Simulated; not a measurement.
# Si2Ni2Nd, a composed functional: a self-consistent calculation at fixed positions

Program: an electronic-structure code (development build), plane waves with its own PAW datasets. The cell is disordered. It was generated, and needn't be a real material.

## Input

Lengths are in Å, energies in eV and positions fractional. Keys for the starting density, mixing and convergence are left out.

```yaml
crystal:
  lattice:
    - [4.798645, -0.150949, 0.28578]
    - [0.6644, 3.803113, 0.516323]
    - [0.2312, 0.451868, 4.40242]
  atoms:
    - { symbol: Si, position: [0.330883, 0.834067, 0.589347] }
    - { symbol: Si, position: [0.912736, 0.56276, 0.034041] }
    - { symbol: Ni, position: [0.095101, 0.397979, 0.5111] }
    - { symbol: Ni, position: [0.807732, 0.945088, 0.510727] }
    - { symbol: Nd, position: [0.475728, 0.197533, 0.996288] }
kpoints:
  mp_grid: { grid: [4, 5, 4], shift: [0.0, 0.0, 0.5] }
magnetization:
  spin_polarized: false
scf:
  occupations: { method: fermi_dirac }
  lower_state_search: "off"
hamiltonian:
  pseudopotentials: { kind: paw }
  xc: { exchange: { pbe: 0.76, rpbe: 0.24 }, correlation: lda }
basis:
  ecutwfc: 420
```

## Result

- Free energy: -20445.3221 eV per cell, -4089.0644 eV per atom (its zero depends on the PAW datasets)
- Energy extrapolated to zero smearing: -20445.1056 eV per cell
- Valence electrons: 58
- k-points at the start of the run: 40
- Spin: not polarised

Electrons near each atom are the smooth valence density's integral over a sphere (radii in Å: Si 1.40, Ni 1.38, Nd 1.40). The spheres may overlap, only waves up to 11 Å⁻¹ are summed, and the values aren't ionic charges.

| Atom | Electrons |
|---|---|
| Si 1 | 3.77 |
| Si 2 | 3.47 |
| Ni 3 | 18.11 |
| Ni 4 | 17.82 |
| Nd 5 | 11.84 |

Long-wave Fourier components of the smooth valence density, as its integral over the cell times exp(-iG·r), in electrons:

| h k l | d, Å | Re | Im |
|---|---|---|---|
| 1 0 0 | 4.743 | 9.81 | 3.53 |
| 0 0 1 | 4.290 | -21.4 | 3.08 |
| 0 1 0 | 3.751 | 4.03 | -9.58 |
| 1 0 1 | 3.308 | -21.8 | -4.29 |
| 0 1 1 | 3.210 | -1.54 | -2.76 |
| 1 1 0 | 3.141 | -17.6 | 18.2 |
| 1 0 -1 | 3.068 | -21.9 | -5.03 |
| 1 1 1 | 2.887 | 8.33 | -7.21 |
| 1 -1 0 | 2.777 | 1.87 | 16.0 |
| 0 1 -1 | 2.550 | -1.03 | -2.32 |
| 1 -1 -1 | 2.476 | -3.22 | -26.1 |
| 2 0 0 | 2.372 | -0.36 | -1.14 |
| 1 1 -1 | 2.285 | 9.68 | -6.51 |
| 1 -1 1 | 2.209 | -5.65 | -23.2 |

This state isn't known to be the ground state.
